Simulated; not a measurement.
# Os4Th2, BLYP with spin-orbit coupling: a self-consistent calculation at fixed positions

Program: an electronic-structure code (development build), plane waves with its own PAW datasets. The cell matches entry 1523003 of the Crystallography Open Database, at 1.009 times its volume per atom.

## Input

Lengths are in Å, energies in eV and positions fractional. Keys for the starting density, mixing and convergence are left out.

```yaml
crystal:
  lattice:
    - [0.0, 3.869078, 3.869078]
    - [3.869078, 0.0, 3.869078]
    - [3.869078, 3.869078, 0.0]
  atoms:
    - { symbol: Os, position: [0.625, 0.625, 0.625] }
    - { symbol: Os, position: [0.125, 0.625, 0.625] }
    - { symbol: Os, position: [0.625, 0.625, 0.125] }
    - { symbol: Os, position: [0.625, 0.125, 0.625] }
    - { symbol: Th, position: [0.0, 0.0, 0.0] }
    - { symbol: Th, position: [0.25, 0.25, 0.25] }
kpoints:
  mp_grid: { grid: [4, 4, 4], shift: [0.0, 0.0, 0.0] }
magnetization:
  noncollinear: true
  spin_orbit: true
scf:
  occupations: { method: fermi_dirac, width: 0.0607 }
hamiltonian:
  pseudopotentials: { kind: paw_fr }
  xc: blyp
basis:
  ecutwfc: 420
```

## Result

- Free energy: -72437.5409 eV per cell, -12072.9235 eV per atom (its zero depends on the PAW datasets)
- Energy extrapolated to zero smearing: -72437.5079 eV per cell
- Valence electrons: 88
- k-points at the start of the run: 8
- Spin: spinor wavefunctions, with every site's spin moment under 0.01 μB

Electrons near each atom are the smooth valence density's integral over a sphere (radii in Å: Os 1.40, Th 1.40). The spheres may overlap, only waves up to 11 Å⁻¹ are summed, and the values aren't ionic charges.

| Atom | Electrons |
|---|---|
| Os 1 | 14.97 |
| Os 2 | 14.97 |
| Os 3 | 14.97 |
| Os 4 | 14.97 |
| Th 5 | 8.71 |
| Th 6 | 8.71 |

Long-wave Fourier components of the smooth valence density, as its integral over the cell times exp(-iG·r), in electrons:

| h k l | d, Å | Re | Im |
|---|---|---|---|
| 0 0 1 | 4.468 | -10.4 | 10.4 |
| 0 1 0 | 4.468 | -10.4 | 10.4 |
| 1 0 0 | 4.468 | -10.4 | 10.4 |
| 1 1 1 | 4.468 | -10.4 | -10.4 |
| 0 1 -1 | 2.736 | 6.09 | 0.00 |
| 1 0 -1 | 2.736 | 6.09 | 0.00 |
| 1 1 2 | 2.736 | 6.09 | 0.00 |
| 1 2 1 | 2.736 | 6.09 | 0.00 |
| 1 -1 0 | 2.736 | 6.09 | 0.00 |
| 2 1 1 | 2.736 | 6.09 | 0.00 |
| 0 1 2 | 2.333 | 11.4 | 11.4 |
| 0 2 1 | 2.333 | 11.4 | 11.4 |
| 1 0 2 | 2.333 | 11.4 | 11.4 |
| 1 1 -1 | 2.333 | 11.4 | -11.4 |

This state isn't known to be the ground state.
